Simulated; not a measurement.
# Tl2Sn2Be, PBE: a self-consistent calculation at fixed positions

Program: an electronic-structure code (development build), plane waves with its own PAW datasets. The cell is a crystal's, with a point defect. It was generated, and needn't be a real material.

## Input

Lengths are in Å, energies in eV and positions fractional. Keys for the starting density, mixing and convergence are left out.

```yaml
crystal:
  lattice:
    - [5.217402, -0.057366, 0.06388]
    - [-0.057366, 5.255126, 0.015096]
    - [0.05467, 0.01292, 4.515818]
  atoms:
    - { symbol: Tl, position: [0.492755, 0.500673, 0.003308] }
    - { symbol: Sn, position: [0.996159, 0.506652, 0.498371] }
    - { symbol: Sn, position: [0.507415, 0.997566, 0.500403] }
    - { symbol: Tl, position: [0.992515, 0.994715, 0.999917] }
    - { symbol: Be, position: [0.443682, 0.019594, 0.970989] }
kpoints:
  mp_grid: { grid: [4, 4, 4], shift: [0.0, 0.5, 0.5] }
magnetization:
  spin_polarized: false
scf:
  occupations: { method: fermi_dirac }
  lower_state_search: "off"
hamiltonian:
  pseudopotentials: { kind: paw }
  xc: pbe
basis:
  ecutwfc: 420
```

## Result

- Free energy: -35027.3545 eV per cell, -7005.4709 eV per atom (its zero depends on the PAW datasets)
- Energy extrapolated to zero smearing: -35027.3195 eV per cell
- Valence electrons: 56
- k-points at the start of the run: 32
- Spin: not polarised

Electrons near each atom are the smooth valence density's integral over a sphere (radii in Å: Tl 1.40, Sn 1.40, Be 1.31). The spheres may overlap, only waves up to 11 Å⁻¹ are summed, and the values aren't ionic charges.

| Atom | Electrons |
|---|---|
| Tl 1 | 11.30 |
| Sn 2 | 12.04 |
| Sn 3 | 12.32 |
| Tl 4 | 11.32 |
| Be 5 | 2.20 |

Long-wave Fourier components of the smooth valence density, as its integral over the cell times exp(-iG·r), in electrons:

| h k l | d, Å | Re | Im |
|---|---|---|---|
| 0 1 0 | 5.254 | 1.36 | 0.87 |
| 1 0 0 | 5.215 | -1.29 | 0.34 |
| 0 0 1 | 4.515 | -1.00 | -0.05 |
| 1 -1 0 | 3.743 | -3.08 | 0.06 |
| 1 1 0 | 3.661 | -3.20 | 1.26 |
| 1 0 1 | 3.455 | -0.65 | -1.01 |
| 0 1 1 | 3.435 | 0.74 | 0.12 |
| 0 1 -1 | 3.414 | 0.68 | -0.76 |
| 1 0 -1 | 3.373 | -0.71 | -0.80 |
| 1 -1 1 | 2.900 | 28.6 | 0.01 |
| 1 1 1 | 2.874 | 28.3 | 0.10 |
| 1 -1 -1 | 2.863 | 28.1 | 0.36 |
| 1 1 -1 | 2.814 | 27.6 | 0.45 |
| 0 2 0 | 2.627 | 26.5 | -0.14 |

This state isn't known to be the ground state.
